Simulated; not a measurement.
# Fe2Cr4O8, r2SCAN: a self-consistent calculation at fixed positions

Program: an electronic-structure code (development build), plane waves with its own PAW datasets. The cell matches entry 9007325 of the Crystallography Open Database, at 0.996 times its volume per atom.

## Input

Lengths are in Å, energies in eV and positions fractional. Keys for the starting density, mixing and convergence are left out.

```yaml
crystal:
  lattice:
    - [0.0, 4.181929, 4.181929]
    - [4.181929, 0.0, 4.181929]
    - [4.181929, 4.181929, 0.0]
  atoms:
    - { symbol: Fe, position: [0.125, 0.125, 0.125] }
    - { symbol: Fe, position: [0.875, 0.875, 0.875] }
    - { symbol: Cr, position: [0.5, 0.5, 0.5] }
    - { symbol: Cr, position: [0.0, 0.5, 0.5] }
    - { symbol: Cr, position: [0.5, 0.5, 0.0] }
    - { symbol: Cr, position: [0.5, 0.0, 0.5] }
    - { symbol: O, position: [0.26265, 0.26265, 0.26265] }
    - { symbol: O, position: [0.28795, 0.73735, 0.73735] }
    - { symbol: O, position: [0.26265, 0.26265, 0.71205] }
    - { symbol: O, position: [0.73735, 0.28795, 0.73735] }
    - { symbol: O, position: [0.71205, 0.26265, 0.26265] }
    - { symbol: O, position: [0.73735, 0.73735, 0.73735] }
    - { symbol: O, position: [0.26265, 0.71205, 0.26265] }
    - { symbol: O, position: [0.73735, 0.73735, 0.28795] }
kpoints:
  mp_grid: { grid: [4, 4, 4], shift: [0.0, 0.0, 0.0] }
magnetization:
  spin_polarized: false
scf:
  occupations: { method: fermi_dirac }
  lower_state_search: "off"
hamiltonian:
  pseudopotentials: { kind: paw }
  xc: r2scan
basis:
  ecutwfc: 500
```

## Result

- Free energy: -27047.7153 eV per cell, -1931.9797 eV per atom (its zero depends on the PAW datasets)
- Energy extrapolated to zero smearing: -27047.3647 eV per cell
- Valence electrons: 136
- k-points at the start of the run: 8
- Spin: not polarised

Electrons near each atom are the smooth valence density's integral over a sphere (radii in Å: Fe 1.40, Cr 1.40, O 0.95). The spheres may overlap, only waves up to 11 Å⁻¹ are summed, and the values aren't ionic charges.

| Atom | Electrons |
|---|---|
| Fe 1 | 15.71 |
| Fe 2 | 15.71 |
| Cr 3 | 14.12 |
| Cr 4 | 14.12 |
| Cr 5 | 14.12 |
| Cr 6 | 14.12 |
| O 7 | 5.75 |
| O 8 | 5.75 |
| O 9 | 5.75 |
| O 10 | 5.75 |
| O 11 | 5.75 |
| O 12 | 5.75 |
| O 13 | 5.75 |
| O 14 | 5.75 |

Long-wave Fourier components of the smooth valence density, as its integral over the cell times exp(-iG·r), in electrons:

| h k l | d, Å | Re | Im |
|---|---|---|---|
| 0 0 1 | 4.829 | -8.95 | 0.00 |
| 0 1 0 | 4.829 | -8.95 | 0.00 |
| 1 0 0 | 4.829 | -8.95 | 0.00 |
| 1 1 1 | 4.829 | 8.95 | 0.00 |
| 1 2 1 | 2.957 | -23.4 | 0.00 |
| 2 1 1 | 2.957 | -23.4 | 0.00 |
| 0 1 -1 | 2.957 | 23.4 | 0.00 |
| 1 0 -1 | 2.957 | 23.4 | 0.00 |
| 1 1 2 | 2.957 | -23.4 | 0.00 |
| 1 -1 0 | 2.957 | 23.4 | 0.00 |
| 0 1 2 | 2.522 | -29.6 | 0.00 |
| 0 2 1 | 2.522 | -29.6 | 0.00 |
| 1 0 2 | 2.522 | -29.6 | 0.00 |
| 1 1 -1 | 2.522 | 29.6 | 0.00 |

This state isn't known to be the ground state.
